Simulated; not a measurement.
# RbHgF3, PBE: a self-consistent calculation at fixed positions

Program: an electronic-structure code (development build), plane waves with its own PAW datasets. The cell matches entry 1527534 of the Crystallography Open Database, at 1.035 times its volume per atom.

## Input

Lengths are in Å, energies in eV and positions fractional. Keys for the starting density, mixing and convergence are left out.

```yaml
crystal:
  lattice:
    - [4.521638, 0.0, 0.0]
    - [0.0, 4.521638, 0.0]
    - [0.0, 0.0, 4.521638]
  atoms:
    - { symbol: Rb, position: [0.0, 0.0, 0.0], spin: 0.2 }
    - { symbol: Hg, position: [0.5, 0.5, 0.5], spin: 0.2 }
    - { symbol: F, position: [0.0, 0.5, 0.5], spin: 0.2 }
    - { symbol: F, position: [0.5, 0.0, 0.5], spin: 0.2 }
    - { symbol: F, position: [0.5, 0.5, 0.0], spin: 0.2 }
kpoints:
  mp_grid: { grid: [4, 4, 4], shift: [0.5, 0.5, 0.5] }
magnetization:
  spin_polarized: true
scf:
  occupations: { method: fermi_dirac, width: 0.0228 }
hamiltonian:
  pseudopotentials: { kind: paw }
  xc: pbe
basis:
  ecutwfc: 420
total_charge: 1.0
```

## Result

- Free energy: -19511.3786 eV per cell, -3902.2757 eV per atom (its zero depends on the PAW datasets)
- Energy extrapolated to zero smearing: -19511.3739 eV per cell
- Valence electrons: 49
- k-points at the start of the run: 4
- Spin: collinear
- Total spin moment of the cell: about 0.3 μB

Electrons near each atom are the smooth valence density's integral over a sphere (radii in Å: Rb 1.40, Hg 1.40, F 0.96). The spheres may overlap, only waves up to 11 Å⁻¹ are summed, and the values aren't ionic charges. The spin moments are the program's own, from other spheres that don't overlap.

| Atom | Electrons | Spin moment, μB |
|---|---|---|
| Rb 1 | 7.40 | 0.00 |
| Hg 2 | 18.14 | 0.08 |
| F 3 | 6.56 | 0.06 |
| F 4 | 6.56 | 0.06 |
| F 5 | 6.56 | 0.06 |

Long-wave Fourier components of the smooth valence density, as its integral over the cell times exp(-iG·r), in electrons:

| h k l | d, Å | Re | Im |
|---|---|---|---|
| 0 0 1 | 4.522 | -15.8 | 0.00 |
| 0 1 0 | 4.522 | -15.8 | 0.00 |
| 1 0 0 | 4.522 | -15.8 | 0.00 |
| 0 1 1 | 3.197 | 11.8 | 0.00 |
| 0 1 -1 | 3.197 | 11.8 | 0.00 |
| 1 0 1 | 3.197 | 11.8 | 0.00 |
| 1 0 -1 | 3.197 | 11.8 | 0.00 |
| 1 1 0 | 3.197 | 11.8 | 0.00 |
| 1 -1 0 | 3.197 | 11.8 | 0.00 |
| 1 1 1 | 2.611 | 7.41 | 0.00 |
| 1 1 -1 | 2.611 | 7.41 | 0.00 |
| 1 -1 1 | 2.611 | 7.41 | 0.00 |
| 1 -1 -1 | 2.611 | 7.41 | 0.00 |
| 0 0 2 | 2.261 | 25.2 | 0.00 |

This state isn't known to be the ground state.
